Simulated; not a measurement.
# NCuLi, PBE0: a self-consistent calculation at fixed positions

Program: an electronic-structure code (development build), plane waves with its own PAW datasets. The cell is a known structure type with other elements put in, then strained and with its atoms displaced. It was generated, and needn't be a real material.

## Input

Lengths are in Å, energies in eV and positions fractional. Keys for the starting density, mixing and convergence are left out.

```yaml
crystal:
  lattice:
    - [-0.02556, 2.444317, 2.46302]
    - [2.387877, 0.030082, 2.407378]
    - [2.393667, 2.394465, 0.024292]
  atoms:
    - { symbol: "N", position: [0.989721, 0.025137, 0.001255] }
    - { symbol: Cu, position: [0.732059, 0.755998, 0.767089], spin: 1.0 }
    - { symbol: Li, position: [0.236854, 0.275084, 0.257916] }
kpoints:
  mp_grid: { grid: [6, 7, 6], shift: [0, 0, 0] }
magnetization:
  spin_polarized: true
scf:
  occupations: { method: fermi_dirac, width: 0.036 }
hamiltonian:
  pseudopotentials: { kind: paw }
  xc: pbe0
basis:
  ecutwfc: 420
```

## Result

- Free energy: -7212.0299 eV per cell, -2404.0100 eV per atom (its zero depends on the PAW datasets)
- Energy extrapolated to zero smearing: -7212.0299 eV per cell
- Valence electrons: 27
- k-points at the start of the run: 128
- Spin: collinear
- Total spin moment of the cell: about 1.0 μB

Electrons near each atom are the smooth valence density's integral over a sphere (radii in Å: N 1.02, Cu 1.40, Li 1.40). The spheres may overlap, only waves up to 11 Å⁻¹ are summed, and the values aren't ionic charges. The spin moments are the program's own, from other spheres that don't overlap.

| Atom | Electrons | Spin moment, μB |
|---|---|---|
| N 1 | 4.80 | 0.55 |
| Cu 2 | 18.90 | 0.41 |
| Li 3 | 3.80 | 0.00 |

Long-wave Fourier components of the smooth valence density, as its integral over the cell times exp(-iG·r), in electrons:

| h k l | d, Å | Re | Im |
|---|---|---|---|
| 1 0 0 | 2.833 | 1.82 | 12.5 |
| 1 1 1 | 2.794 | 2.98 | -12.6 |
| 0 0 1 | 2.756 | 4.59 | 12.1 |
| 0 1 0 | 2.748 | 3.36 | 11.7 |
| 1 1 0 | 2.422 | -12.0 | -1.11 |
| 0 1 1 | 2.403 | -11.8 | 1.78 |
| 1 0 1 | 2.403 | -12.0 | 0.03 |
| 2 1 1 | 1.735 | 12.9 | 0.70 |
| 1 0 -1 | 1.717 | 12.5 | 2.46 |
| 1 -1 0 | 1.706 | 12.5 | 2.12 |
| 1 2 1 | 1.695 | 12.5 | -1.42 |
| 1 1 2 | 1.693 | 12.5 | -1.75 |
| 0 1 -1 | 1.678 | 12.4 | 0.34 |
| 2 1 0 | 1.478 | 2.50 | -7.16 |

This state isn't known to be the ground state.
